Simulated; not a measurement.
# HfO2, PBE: a self-consistent calculation at fixed positions

Program: an electronic-structure code (development build), plane waves with its own PAW datasets. The system is an isolated atom, molecule or cluster in a periodic box.

## Input

Lengths are in Å, energies in eV and positions fractional. Keys for the starting density, mixing and convergence are left out.

```yaml
crystal:
  lattice:
    - [13.72002, 0.0, 0.0]
    - [0.0, 13.72002, 0.0]
    - [0.0, 0.0, 13.72002]
  atoms:
    - { symbol: Hf, position: [0.5, 0.5, 0.5] }
    - { symbol: O, position: [0.636094097, 0.5, 0.594412629] }
    - { symbol: O, position: [0.363905903, 0.5, 0.594412629] }
kpoints:
  mp_grid: { grid: [1, 1, 1], shift: [0.0, 0.0, 0.0] }
magnetization:
  spin_polarized: false
scf:
  occupations: { method: fermi_dirac }
  lower_state_search: "off"
hamiltonian:
  pseudopotentials: { kind: paw }
  xc: pbe
basis:
  ecutwfc: 420
```

## Result

- Free energy: -16848.8901 eV per cell, -5616.2967 eV per atom (its zero depends on the PAW datasets)
- Energy extrapolated to zero smearing: -16848.8225 eV per cell
- Valence electrons: 38
- k-points at the start of the run: 1
- Spin: not polarised

Electrons near each atom are the smooth valence density's integral over a sphere (radii in Å: Hf 1.40, O 0.95). The spheres may overlap, only waves up to 11 Å⁻¹ are summed, and the values aren't ionic charges.

| Atom | Electrons |
|---|---|
| Hf 1 | 23.57 |
| O 2 | 5.31 |
| O 3 | 5.31 |

Long-wave Fourier components of the smooth valence density, as its integral over the cell times exp(-iG·r), in electrons:

| h k l | d, Å | Re | Im |
|---|---|---|---|
| 0 0 1 | 13.720 | -35.0 | 7.25 |
| 0 1 0 | 13.720 | -37.3 | 0.00 |
| 1 0 0 | 13.720 | -32.8 | 0.00 |
| 0 1 1 | 9.701 | 34.4 | -7.09 |
| 0 1 -1 | 9.701 | 34.4 | 7.09 |
| 1 0 1 | 9.701 | 30.7 | -4.71 |
| 1 0 -1 | 9.701 | 30.7 | 4.71 |
| 1 1 0 | 9.701 | 32.2 | 0.00 |
| 1 -1 0 | 9.701 | 32.2 | 0.00 |
| 1 1 1 | 7.921 | -30.1 | 4.61 |
| 1 1 -1 | 7.921 | -30.1 | -4.61 |
| 1 -1 1 | 7.921 | -30.1 | 4.61 |
| 1 -1 -1 | 7.921 | -30.1 | -4.61 |
| 0 0 2 | 6.860 | 27.5 | -11.3 |

This state isn't known to be the ground state.
